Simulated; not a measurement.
# Cm, a composed functional: a self-consistent calculation at fixed positions

Program: an electronic-structure code (development build), plane waves with its own PAW datasets. The system is an isolated atom, molecule or cluster in a periodic box.

## Input

Lengths are in Å, energies in eV and positions fractional. Keys for the starting density, mixing and convergence are left out.

```yaml
crystal:
  lattice:
    - [10.740508, 0.0, 0.0]
    - [0.0, 10.740508, 0.0]
    - [0.0, 0.0, 10.740508]
  atoms:
    - { symbol: Cm, position: [0.5, 0.5, 0.5], spin: 6.0 }
kpoints:
  mp_grid: { grid: [1, 1, 1], shift: [0.0, 0.0, 0.0] }
magnetization:
  spin_polarized: true
scf:
  occupations: { method: fermi_dirac }
hamiltonian:
  pseudopotentials: { kind: paw }
  xc: { exchange: r2scan, correlation: pbe }
basis:
  ecutwfc: 500
```

## Result

- Free energy: -16192.6185 eV per cell, -16192.6185 eV per atom (its zero depends on the PAW datasets)
- Energy extrapolated to zero smearing: -16192.5640 eV per cell
- Valence electrons: 18
- k-points at the start of the run: 1 (the crystal's symmetry wasn't imposed)
- Spin: collinear
- Total spin moment of the cell: about 7.6 μB

Electrons near each atom are the smooth valence density's integral over a sphere (radii in Å: Cm 1.40). The spheres may overlap, only waves up to 11 Å⁻¹ are summed, and the values aren't ionic charges. The spin moments are the program's own, from other spheres that don't overlap.

| Atom | Electrons | Spin moment, μB |
|---|---|---|
| Cm 1 | 15.24 | 7.58 |

Long-wave Fourier components of the smooth valence density, as its integral over the cell times exp(-iG·r), in electrons:

| h k l | d, Å | Re | Im |
|---|---|---|---|
| 0 0 1 | 10.741 | -16.8 | 0.00 |
| 0 1 0 | 10.741 | -16.8 | 0.00 |
| 1 0 0 | 10.741 | -16.8 | 0.00 |
| 0 1 1 | 7.595 | 15.8 | 0.00 |
| 0 1 -1 | 7.595 | 15.8 | 0.00 |
| 1 0 1 | 7.595 | 15.8 | 0.00 |
| 1 0 -1 | 7.595 | 15.8 | 0.00 |
| 1 1 0 | 7.595 | 15.8 | 0.00 |
| 1 -1 0 | 7.595 | 15.8 | 0.00 |
| 1 1 1 | 6.201 | -14.9 | 0.00 |
| 1 1 -1 | 6.201 | -14.9 | 0.00 |
| 1 -1 1 | 6.201 | -14.9 | 0.00 |
| 1 -1 -1 | 6.201 | -14.9 | 0.00 |
| 0 0 2 | 5.370 | 14.1 | 0.00 |

This state isn't known to be the ground state.
